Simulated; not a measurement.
# Zr4Ru8, PBE: a self-consistent calculation at fixed positions

Program: an electronic-structure code (development build), plane waves with its own PAW datasets. The cell matches entry 1539261 of the Crystallography Open Database, at 1.043 times its volume per atom.

## Input

Lengths are in Å, energies in eV and positions fractional. Keys for the starting density, mixing and convergence are left out.

```yaml
crystal:
  lattice:
    - [5.214126, 0.0, 0.0]
    - [-2.607063, 4.515569, 0.0]
    - [0.0, 0.0, 8.630033]
  atoms:
    - { symbol: Zr, position: [0.3333, 0.6667, 0.058] }
    - { symbol: Zr, position: [0.6666, 0.3333, 0.558] }
    - { symbol: Zr, position: [0.3333, 0.6667, 0.442] }
    - { symbol: Zr, position: [0.6667, 0.3334, 0.942] }
    - { symbol: Ru, position: [0.833, 0.666, 0.25] }
    - { symbol: Ru, position: [0.167, 0.833, 0.75] }
    - { symbol: Ru, position: [0.334, 0.167, 0.25] }
    - { symbol: Ru, position: [0.167, 0.334, 0.75] }
    - { symbol: Ru, position: [0.833, 0.167, 0.25] }
    - { symbol: Ru, position: [0.666, 0.833, 0.75] }
    - { symbol: Ru, position: [0.0, 0.0, 0.0] }
    - { symbol: Ru, position: [0.0, 0.0, 0.5] }
kpoints:
  mp_grid: { grid: [4, 4, 2], shift: [0.0, 0.0, 0.0] }
magnetization:
  spin_polarized: false
scf:
  occupations: { method: fermi_dirac }
  lower_state_search: "off"
hamiltonian:
  pseudopotentials: { kind: paw }
  xc: pbe
basis:
  ecutwfc: 420
```

## Result

- Free energy: -63769.2595 eV per cell, -5314.1050 eV per atom (its zero depends on the PAW datasets)
- Energy extrapolated to zero smearing: -63769.0256 eV per cell
- Valence electrons: 176
- k-points at the start of the run: 14
- Spin: not polarised

Electrons near each atom are the smooth valence density's integral over a sphere (radii in Å: Zr 1.40, Ru 1.40). The spheres may overlap, only waves up to 11 Å⁻¹ are summed, and the values aren't ionic charges.

| Atom | Electrons |
|---|---|
| Zr 1 | 9.98 |
| Zr 2 | 9.98 |
| Zr 3 | 9.98 |
| Zr 4 | 9.98 |
| Ru 5 | 15.33 |
| Ru 6 | 15.33 |
| Ru 7 | 15.33 |
| Ru 8 | 15.33 |
| Ru 9 | 15.33 |
| Ru 10 | 15.33 |
| Ru 11 | 15.32 |
| Ru 12 | 15.32 |

Long-wave Fourier components of the smooth valence density, as its integral over the cell times exp(-iG·r), in electrons:

| h k l | d, Å | Re | Im |
|---|---|---|---|
| 0 1 0 | 4.516 | 20.8 | 0.00 |
| 1 0 0 | 4.516 | 20.8 | 0.00 |
| 1 -1 0 | 4.516 | 20.8 | -0.01 |
| 0 0 2 | 4.315 | -25.0 | 0.00 |
| 0 1 1 | 4.001 | -11.1 | 0.00 |
| 0 1 -1 | 4.001 | 11.1 | 0.00 |
| 1 0 1 | 4.001 | 11.1 | 0.00 |
| 1 0 -1 | 4.001 | -11.1 | 0.00 |
| 1 -1 1 | 4.001 | -11.1 | 0.00 |
| 1 -1 -1 | 4.001 | 11.1 | 0.00 |
| 0 1 2 | 3.120 | 1.03 | 0.00 |
| 0 1 -2 | 3.120 | 1.03 | 0.00 |
| 1 0 2 | 3.120 | 1.03 | 0.00 |
| 1 0 -2 | 3.120 | 1.03 | 0.00 |

This state isn't known to be the ground state.
